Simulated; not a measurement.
# Tb2Se2O6, r2SCAN: a self-consistent calculation at fixed positions

Program: an electronic-structure code (development build), plane waves with its own PAW datasets. The cell is a known structure type with other elements put in, at an estimated volume. It was generated, and needn't be a real material.

## Input

Lengths are in Å, energies in eV and positions fractional. Keys for the starting density, mixing and convergence are left out.

```yaml
crystal:
  lattice:
    - [6.428547, 0.0, 0.0]
    - [0.0, 5.356861, 0.0]
    - [-1.304887, 0.0, 4.159055]
  atoms:
    - { symbol: Tb, position: [0.7016, 0.25, 0.3473] }
    - { symbol: Tb, position: [0.2984, 0.75, 0.6527] }
    - { symbol: Se, position: [0.1566, 0.25, 0.0639] }
    - { symbol: Se, position: [0.8434, 0.75, 0.9361] }
    - { symbol: O, position: [0.1081, 0.25, 0.6735] }
    - { symbol: O, position: [0.8919, 0.75, 0.3265] }
    - { symbol: O, position: [0.3287, 0.4855, 0.1743] }
    - { symbol: O, position: [0.6713, 0.9855, 0.8257] }
    - { symbol: O, position: [0.6713, 0.5145, 0.8257] }
    - { symbol: O, position: [0.3287, 0.0145, 0.1743] }
kpoints:
  mp_grid: { grid: [3, 4, 4], shift: [0.5, 0.0, 0.0] }
magnetization:
  spin_polarized: false
scf:
  occupations: { method: fermi_dirac }
  lower_state_search: standard
hamiltonian:
  pseudopotentials: { kind: paw }
  xc: r2scan
basis:
  ecutwfc: 500
```

## Result

- Free energy: -34273.5467 eV per cell, -3427.3547 eV per atom (its zero depends on the PAW datasets)
- Energy extrapolated to zero smearing: -34273.3093 eV per cell
- Valence electrons: 106
- k-points at the start of the run: 21
- Spin: not polarised

Electrons near each atom are the smooth valence density's integral over a sphere (radii in Å: Tb 1.40, Se 1.40, O 0.95). The spheres may overlap, only waves up to 11 Å⁻¹ are summed, and the values aren't ionic charges.

| Atom | Electrons |
|---|---|
| Tb 1 | 16.73 |
| Tb 2 | 16.73 |
| Se 3 | 17.56 |
| Se 4 | 17.56 |
| O 5 | 5.86 |
| O 6 | 5.86 |
| O 7 | 5.88 |
| O 8 | 5.88 |
| O 9 | 5.88 |
| O 10 | 5.88 |

Long-wave Fourier components of the smooth valence density, as its integral over the cell times exp(-iG·r), in electrons:

| h k l | d, Å | Re | Im |
|---|---|---|---|
| 1 0 0 | 6.134 | 4.04 | 0.00 |
| 0 0 1 | 4.159 | 11.5 | 0.00 |
| 1 0 -1 | 4.051 | 5.96 | 0.00 |
| 1 1 0 | 4.035 | -1.93 | 0.00 |
| 1 -1 0 | 4.035 | 1.93 | 0.00 |
| 0 1 1 | 3.285 | -22.4 | 0.00 |
| 0 1 -1 | 3.285 | 22.4 | 0.00 |
| 1 1 -1 | 3.231 | -36.7 | 0.00 |
| 1 -1 -1 | 3.231 | 36.7 | 0.00 |
| 2 0 0 | 3.067 | -35.6 | 0.00 |
| 1 0 1 | 3.045 | 10.1 | 0.00 |
| 2 0 -1 | 2.921 | -4.14 | 0.00 |
| 0 2 0 | 2.678 | -33.1 | 0.00 |
| 2 1 0 | 2.662 | -37.2 | 0.00 |

This state isn't known to be the ground state.
